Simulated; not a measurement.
# Tl2Au2Sb2S6, PBE: a self-consistent calculation at fixed positions

Program: an electronic-structure code (development build), plane waves with its own PAW datasets. The cell is a known structure type with other elements put in, then strained and with its atoms displaced. It was generated, and needn't be a real material.

## Input

Lengths are in Å, energies in eV and positions fractional. Keys for the starting density, mixing and convergence are left out.

```yaml
crystal:
  lattice:
    - [5.900991, 3.378055, 0.115007]
    - [5.929086, -3.426032, 0.010945]
    - [-1.931767, -3.4989, -6.940187]
  atoms:
    - { symbol: Tl, position: [0.065066, 0.27929, 0.767888] }
    - { symbol: Tl, position: [0.949826, 0.721595, 0.239275] }
    - { symbol: Au, position: [0.22812, 0.770743, 0.998046] }
    - { symbol: Au, position: [0.758495, 0.228575, 0.999536] }
    - { symbol: Sb, position: [0.390339, 0.0267, 0.354805] }
    - { symbol: Sb, position: [0.621811, 0.968196, 0.654009] }
    - { symbol: S, position: [0.426057, 0.233066, 0.188739] }
    - { symbol: S, position: [0.58772, 0.761021, 0.812057] }
    - { symbol: S, position: [0.995489, 0.805637, 0.676825] }
    - { symbol: S, position: [0.516634, 0.674417, 0.328863] }
    - { symbol: S, position: [0.997711, 0.198695, 0.315885] }
    - { symbol: S, position: [0.476422, 0.329553, 0.67254] }
kpoints:
  mp_grid: { grid: [4, 3, 3], shift: [0.0, 0.0, 0.0] }
magnetization:
  spin_polarized: false
scf:
  occupations: { method: fermi_dirac }
  lower_state_search: "off"
hamiltonian:
  pseudopotentials: { kind: paw }
  xc: pbe
basis:
  ecutwfc: 420
```

## Result

- Free energy: -67560.7722 eV per cell, -5630.0643 eV per atom (its zero depends on the PAW datasets)
- Energy extrapolated to zero smearing: -67560.7721 eV per cell
- Valence electrons: 130
- k-points at the start of the run: 19
- Spin: not polarised

Electrons near each atom are the smooth valence density's integral over a sphere (radii in Å: Tl 1.40, Au 1.40, Sb 1.40, S 1.32). The spheres may overlap, only waves up to 11 Å⁻¹ are summed, and the values aren't ionic charges.

| Atom | Electrons |
|---|---|
| Tl 1 | 11.14 |
| Tl 2 | 11.14 |
| Au 3 | 17.96 |
| Au 4 | 18.00 |
| Sb 5 | 14.45 |
| Sb 6 | 14.56 |
| S 7 | 5.54 |
| S 8 | 5.60 |
| S 9 | 5.70 |
| S 10 | 5.60 |
| S 11 | 5.64 |
| S 12 | 5.60 |

Long-wave Fourier components of the smooth valence density, as its integral over the cell times exp(-iG·r), in electrons:

| h k l | d, Å | Re | Im |
|---|---|---|---|
| 0 0 1 | 6.865 | 15.5 | 0.55 |
| 1 0 -1 | 5.695 | 22.3 | 0.04 |
| 1 1 0 | 5.675 | 1.51 | 2.63 |
| 0 1 0 | 5.653 | 24.6 | 0.43 |
| 0 1 1 | 5.183 | -2.03 | -0.61 |
| 1 1 -1 | 5.145 | 39.2 | 1.97 |
| 1 0 0 | 5.039 | -3.83 | 0.28 |
| 1 0 -2 | 3.931 | -16.0 | -0.07 |
| 1 1 1 | 3.870 | 33.2 | 0.00 |
| 0 1 -1 | 3.841 | -14.2 | -0.76 |
| 0 0 2 | 3.432 | -7.55 | 1.28 |
| 1 2 0 | 3.424 | -21.1 | 0.91 |
| 0 1 2 | 3.418 | 1.67 | -0.02 |
| 1 -1 -1 | 3.401 | 3.44 | -2.36 |

This state isn't known to be the ground state.
